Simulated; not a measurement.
# V2Cs2Rh6, a composed functional: a self-consistent calculation at fixed positions

Program: an electronic-structure code (development build), plane waves with its own PAW datasets. The cell is a known structure type with other elements put in, at an estimated volume. It was generated, and needn't be a real material.

## Input

Lengths are in Å, energies in eV and positions fractional. Keys for the starting density, mixing and convergence are left out.

```yaml
crystal:
  lattice:
    - [6.39342, 0.0, 0.0]
    - [-3.19671, 5.536867, 0.0]
    - [0.0, 0.0, 5.419908]
  atoms:
    - { symbol: V, position: [0.0, 0.0, 0.0] }
    - { symbol: V, position: [0.0, 0.0, 0.5] }
    - { symbol: Cs, position: [0.3333, 0.6667, 0.75] }
    - { symbol: Cs, position: [0.6666, 0.3333, 0.25] }
    - { symbol: Rh, position: [0.1666, 0.3332, 0.25] }
    - { symbol: Rh, position: [0.8334, 0.1666, 0.75] }
    - { symbol: Rh, position: [0.6668, 0.8334, 0.25] }
    - { symbol: Rh, position: [0.8334, 0.6668, 0.75] }
    - { symbol: Rh, position: [0.1666, 0.8334, 0.25] }
    - { symbol: Rh, position: [0.3332, 0.1666, 0.75] }
kpoints:
  mp_grid: { grid: [2, 2, 2], shift: [0, 0, 0] }
magnetization:
  spin_polarized: false
scf:
  occupations: { method: gaussian, width: 0.0474 }
hamiltonian:
  pseudopotentials: { kind: paw }
  xc: { exchange: pbe, correlation: pbe, exx: { coeff: 0.402 } }
basis:
  ecutwfc: 420
```

## Result

The hybrid ran on the mesh above. Its free energy and density were then corrected to a 3×3×4 mesh, by adding the change that a PBE run showed between the two meshes.

- Free energy: -55600.2414 eV per cell, -5560.0241 eV per atom (its zero depends on the PAW datasets)
- Valence electrons: 146
- k-points at the start of the run: 6
- Spin: not polarised

Electrons near each atom are the smooth valence density's integral over a sphere (radii in Å: V 1.40, Cs 1.40, Rh 1.40). The spheres may overlap, only waves up to 11 Å⁻¹ are summed, and the values aren't ionic charges.

| Atom | Electrons |
|---|---|
| V 1 | 13.31 |
| V 2 | 13.31 |
| Cs 3 | 6.77 |
| Cs 4 | 6.77 |
| Rh 5 | 16.40 |
| Rh 6 | 16.41 |
| Rh 7 | 16.41 |
| Rh 8 | 16.40 |
| Rh 9 | 16.41 |
| Rh 10 | 16.41 |

Long-wave Fourier components of the smooth valence density, as its integral over the cell times exp(-iG·r), in electrons:

| h k l | d, Å | Re | Im |
|---|---|---|---|
| 0 1 0 | 5.537 | 30.8 | 0.00 |
| 1 0 0 | 5.537 | 30.8 | 0.02 |
| 1 -1 0 | 5.537 | 30.8 | 0.02 |
| 0 1 1 | 3.873 | 14.2 | 0.00 |
| 0 1 -1 | 3.873 | -14.2 | 0.00 |
| 1 0 1 | 3.873 | -14.2 | -0.01 |
| 1 0 -1 | 3.873 | 14.2 | 0.01 |
| 1 -1 1 | 3.873 | 14.2 | 0.01 |
| 1 -1 -1 | 3.873 | -14.2 | -0.01 |
| 1 1 0 | 3.197 | 1.03 | 0.01 |
| 1 -2 0 | 3.197 | 1.03 | 0.01 |
| 2 -1 0 | 3.197 | 1.07 | 0.02 |
| 0 2 0 | 2.768 | -17.1 | 0.00 |
| 2 0 0 | 2.768 | -17.1 | -0.02 |

This state isn't known to be the ground state.
